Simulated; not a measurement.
# Ag2Gd, a composed functional: a self-consistent calculation at fixed positions

Program: an electronic-structure code (development build), plane waves with its own PAW datasets. The cell is a known structure type with other elements put in, at an estimated volume. It was generated, and needn't be a real material.

## Input

Lengths are in Å, energies in eV and positions fractional. Keys for the starting density, mixing and convergence are left out.

```yaml
crystal:
  lattice:
    - [0.0, 3.69311969, 0.0]
    - [3.69311969, 0.0, 0.0]
    - [1.84655935, 1.84655935, -4.60809526]
  atoms:
    - { symbol: Ag, position: [0.326, 0.326, 0.348] }
    - { symbol: Ag, position: [0.674, 0.674, 0.652] }
    - { symbol: Gd, position: [0.0, 0.0, 0.0] }
kpoints:
  mp_grid: { grid: [5, 5, 4], shift: [0.5, 0.5, 0.0] }
magnetization:
  spin_polarized: false
scf:
  occupations: { method: fermi_dirac }
  lower_state_search: "off"
hamiltonian:
  pseudopotentials: { kind: paw }
  xc:
    exchange: { pbe: { weight: 1.0, kappa: 0.53, mu: 0.1768 } }
    correlation: { pbe: { weight: 1.0, beta: 0.0333 } }
basis:
  ecutwfc: 420
```

## Result

- Free energy: -24425.8742 eV per cell, -8141.9581 eV per atom (its zero depends on the PAW datasets)
- Energy extrapolated to zero smearing: -24425.4351 eV per cell
- Valence electrons: 56
- k-points at the start of the run: 33
- Spin: not polarised

Electrons near each atom are the smooth valence density's integral over a sphere (radii in Å: Ag 1.40, Gd 1.40). The spheres may overlap, only waves up to 11 Å⁻¹ are summed, and the values aren't ionic charges.

| Atom | Electrons |
|---|---|
| Ag 1 | 18.14 |
| Ag 2 | 18.14 |
| Gd 3 | 15.92 |

Long-wave Fourier components of the smooth valence density, as its integral over the cell times exp(-iG·r), in electrons:

| h k l | d, Å | Re | Im |
|---|---|---|---|
| 0 0 1 | 4.608 | -4.38 | 0.00 |
| 0 1 0 | 3.428 | -1.02 | 0.00 |
| 0 1 1 | 3.428 | -1.02 | 0.00 |
| 1 0 0 | 3.428 | -1.02 | 0.00 |
| 1 0 1 | 3.428 | -1.02 | 0.00 |
| 1 1 1 | 2.611 | 31.8 | 0.00 |
| 1 -1 0 | 2.611 | 31.8 | 0.00 |
| 0 1 -1 | 2.362 | 28.4 | 0.00 |
| 1 0 -1 | 2.362 | 28.4 | 0.00 |
| 0 1 2 | 2.362 | 28.4 | 0.00 |
| 1 0 2 | 2.362 | 28.4 | 0.00 |
| 0 0 2 | 2.304 | 1.41 | 0.00 |
| 1 1 0 | 2.272 | -3.26 | 0.00 |
| 1 -1 1 | 2.272 | -3.26 | 0.00 |

This state isn't known to be the ground state.
